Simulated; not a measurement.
# Cu2Sn2Ca2, r2SCAN with spin-orbit coupling: a self-consistent calculation at fixed positions

Program: an electronic-structure code (development build), plane waves with its own PAW datasets. The cell is a known structure type with other elements put in, then strained and with its atoms displaced. It was generated, and needn't be a real material.

## Input

Lengths are in Å, energies in eV and positions fractional. Keys for the starting density, mixing and convergence are left out.

```yaml
crystal:
  lattice:
    - [4.388191, 0.045819, 0.001961]
    - [-2.154415, 3.694203, 0.007791]
    - [0.003609, 0.018639, 8.113813]
  atoms:
    - { symbol: Cu, position: [0.335472, 0.684802, 0.276976] }
    - { symbol: Cu, position: [0.689355, 0.35233, 0.756435] }
    - { symbol: Sn, position: [0.303032, 0.64408, 0.769307] }
    - { symbol: Sn, position: [0.688757, 0.341734, 0.253007] }
    - { symbol: Ca, position: [0.999731, 0.982655, 0.99755] }
    - { symbol: Ca, position: [0.019727, 0.980866, 0.502079] }
kpoints:
  mp_grid: { grid: [5, 5, 3], shift: [0.5, 0.5, 0.5] }
magnetization:
  noncollinear: true
  spin_orbit: true
scf:
  occupations: { method: fermi_dirac }
hamiltonian:
  pseudopotentials: { kind: paw_fr }
  xc: r2scan
basis:
  ecutwfc: 500
```

## Result

- Free energy: -28960.3233 eV per cell, -4826.7206 eV per atom (its zero depends on the PAW datasets)
- Energy extrapolated to zero smearing: -28960.2606 eV per cell
- Valence electrons: 86
- k-points at the start of the run: 38
- Spin: spinor wavefunctions, with every site's spin moment under 0.01 μB

Electrons near each atom are the smooth valence density's integral over a sphere (radii in Å: Cu 1.40, Sn 1.40, Ca 1.40). The spheres may overlap, only waves up to 11 Å⁻¹ are summed, and the values aren't ionic charges.

| Atom | Electrons |
|---|---|
| Cu 1 | 18.70 |
| Cu 2 | 18.73 |
| Sn 3 | 12.55 |
| Sn 4 | 12.52 |
| Ca 5 | 8.46 |
| Ca 6 | 8.45 |

Long-wave Fourier components of the smooth valence density, as its integral over the cell times exp(-iG·r), in electrons:

| h k l | d, Å | Re | Im |
|---|---|---|---|
| 0 0 1 | 8.114 | -1.03 | 0.41 |
| 0 0 2 | 4.057 | -37.9 | 9.64 |
| 1 0 0 | 3.814 | -7.72 | 0.11 |
| 1 -1 0 | 3.744 | -15.5 | -2.79 |
| 0 1 0 | 3.716 | -14.0 | 2.88 |
| 1 0 1 | 3.456 | -9.51 | 5.11 |
| 1 0 -1 | 3.447 | 11.2 | -0.30 |
| 1 -1 -1 | 3.402 | -9.61 | -2.11 |
| 1 -1 1 | 3.397 | 11.3 | 0.61 |
| 0 1 1 | 3.385 | 11.6 | -5.57 |
| 0 1 -1 | 3.373 | -11.4 | 1.68 |
| 1 0 2 | 2.783 | 32.1 | -5.82 |
| 1 0 -2 | 2.774 | 23.2 | 1.17 |
| 1 -1 -2 | 2.754 | 37.5 | 3.87 |

This state isn't known to be the ground state.
